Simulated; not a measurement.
# CsCdF3, r2SCAN: a self-consistent calculation at fixed positions

Program: an electronic-structure code (development build), plane waves with its own PAW datasets. The cell is a known structure type with other elements put in, at an estimated volume. It was generated, and needn't be a real material.

## Input

Lengths are in Å, energies in eV and positions fractional. Keys for the starting density, mixing and convergence are left out.

```yaml
crystal:
  lattice:
    - [4.552026, 0.0, 0.0]
    - [0.0, 4.552026, 0.0]
    - [0.0, 0.0, 4.552026]
  atoms:
    - { symbol: Cs, position: [0.0, 0.0, 0.0] }
    - { symbol: Cd, position: [0.5, 0.5, 0.5] }
    - { symbol: F, position: [0.0, 0.5, 0.5] }
    - { symbol: F, position: [0.5, 0.0, 0.5] }
    - { symbol: F, position: [0.5, 0.5, 0.0] }
kpoints:
  mp_grid: { grid: [4, 4, 4], shift: [0.5, 0.5, 0.5] }
magnetization:
  spin_polarized: false
scf:
  occupations: { method: cold, width: 0.0119 }
  lower_state_search: "off"
hamiltonian:
  pseudopotentials: { kind: paw }
  xc: r2scan
basis:
  ecutwfc: 500
```

## Result

- Free energy: -16388.2763 eV per cell, -3277.6553 eV per atom (its zero depends on the PAW datasets)
- Energy extrapolated to zero smearing: -16388.2763 eV per cell
- Valence electrons: 50
- k-points at the start of the run: 4
- Spin: not polarised

Electrons near each atom are the smooth valence density's integral over a sphere (radii in Å: Cs 1.40, Cd 1.40, F 0.96). The spheres may overlap, only waves up to 11 Å⁻¹ are summed, and the values aren't ionic charges.

| Atom | Electrons |
|---|---|
| Cs 1 | 6.69 |
| Cd 2 | 18.51 |
| F 3 | 6.71 |
| F 4 | 6.71 |
| F 5 | 6.71 |

Long-wave Fourier components of the smooth valence density, as its integral over the cell times exp(-iG·r), in electrons:

| h k l | d, Å | Re | Im |
|---|---|---|---|
| 0 0 1 | 4.552 | -17.4 | 0.00 |
| 0 1 0 | 4.552 | -17.4 | 0.00 |
| 1 0 0 | 4.552 | -17.4 | 0.00 |
| 0 1 1 | 3.219 | 11.7 | 0.00 |
| 0 1 -1 | 3.219 | 11.7 | 0.00 |
| 1 0 1 | 3.219 | 11.7 | 0.00 |
| 1 0 -1 | 3.219 | 11.7 | 0.00 |
| 1 1 0 | 3.219 | 11.7 | 0.00 |
| 1 -1 0 | 3.219 | 11.7 | 0.00 |
| 1 1 1 | 2.628 | 5.24 | 0.00 |
| 1 1 -1 | 2.628 | 5.24 | 0.00 |
| 1 -1 1 | 2.628 | 5.24 | 0.00 |
| 1 -1 -1 | 2.628 | 5.24 | 0.00 |
| 0 0 2 | 2.276 | 25.8 | 0.00 |

This state isn't known to be the ground state.
